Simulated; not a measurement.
# Cu8BaAs4, PBE: a self-consistent calculation at fixed positions

Program: an electronic-structure code (development build), plane waves with its own PAW datasets. The cell is strained, with displaced atoms. It was generated, and needn't be a real material.

## Input

Lengths are in Å, energies in eV and positions fractional. Keys for the starting density, mixing and convergence are left out.

```yaml
crystal:
  lattice:
    - [0.004218, -0.011068, 3.938426]
    - [5.193453, -5.216948, 1.989346]
    - [5.167583, 5.195296, -1.978236]
  atoms:
    - { symbol: Cu, position: [0.399124, 0.661912, 0.409534] }
    - { symbol: Cu, position: [0.079256, 0.64413, 0.649527] }
    - { symbol: Cu, position: [0.584618, 0.373549, 0.60921] }
    - { symbol: Cu, position: [0.984085, 0.374218, 0.352975] }
    - { symbol: Cu, position: [0.687767, 0.51396, 0.89237] }
    - { symbol: Cu, position: [0.24294, 0.089283, 0.539022] }
    - { symbol: Cu, position: [0.305192, 0.476003, 0.109428] }
    - { symbol: Cu, position: [0.823046, 0.883401, 0.481743] }
    - { symbol: Ba, position: [0.942526, 0.982595, 0.98026] }
    - { symbol: As, position: [0.417764, 0.830717, 0.655019] }
    - { symbol: As, position: [0.221541, 0.353146, 0.816054] }
    - { symbol: As, position: [0.566198, 0.194685, 0.348711] }
    - { symbol: As, position: [0.723485, 0.677775, 0.156977] }
kpoints:
  mp_grid: { grid: [5, 3, 3], shift: [0.0, 0.0, 0.5] }
magnetization:
  spin_polarized: false
scf:
  occupations: { method: fermi_dirac }
  lower_state_search: "off"
hamiltonian:
  pseudopotentials: { kind: paw }
  xc: pbe
basis:
  ecutwfc: 420
```

## Result

- Free energy: -78376.1084 eV per cell, -6028.9314 eV per atom (its zero depends on the PAW datasets)
- Energy extrapolated to zero smearing: -78376.0533 eV per cell
- Valence electrons: 222
- k-points at the start of the run: 23
- Spin: not polarised

Electrons near each atom are the smooth valence density's integral over a sphere (radii in Å: Cu 1.40, Ba 1.40, As 1.40). The spheres may overlap, only waves up to 11 Å⁻¹ are summed, and the values aren't ionic charges.

| Atom | Electrons |
|---|---|
| Cu 1 | 18.87 |
| Cu 2 | 19.10 |
| Cu 3 | 18.90 |
| Cu 4 | 18.68 |
| Cu 5 | 19.01 |
| Cu 6 | 19.00 |
| Cu 7 | 18.80 |
| Cu 8 | 19.10 |
| Ba 9 | 7.37 |
| As 10 | 14.91 |
| As 11 | 14.38 |
| As 12 | 14.36 |
| As 13 | 14.26 |

Long-wave Fourier components of the smooth valence density, as its integral over the cell times exp(-iG·r), in electrons:

| h k l | d, Å | Re | Im |
|---|---|---|---|
| 0 1 0 | 7.356 | -48.1 | 6.58 |
| 0 0 1 | 7.325 | -52.7 | 6.35 |
| 0 1 -1 | 5.200 | -24.4 | -3.63 |
| 0 1 1 | 5.181 | -33.0 | -2.66 |
| 1 1 -1 | 3.690 | -8.65 | -6.81 |
| 1 1 0 | 3.684 | -1.25 | 4.03 |
| 1 0 -1 | 3.679 | -9.03 | 10.0 |
| 0 2 0 | 3.678 | 7.58 | 10.9 |
| 1 0 0 | 3.676 | -16.2 | -8.51 |
| 0 0 2 | 3.663 | 20.9 | -5.71 |
| 0 2 -1 | 3.292 | 42.8 | -9.38 |
| 0 1 -2 | 3.284 | 0.22 | 10.0 |
| 0 2 1 | 3.282 | 16.9 | 5.78 |
| 0 1 2 | 3.274 | 46.0 | 4.92 |

This state isn't known to be the ground state.
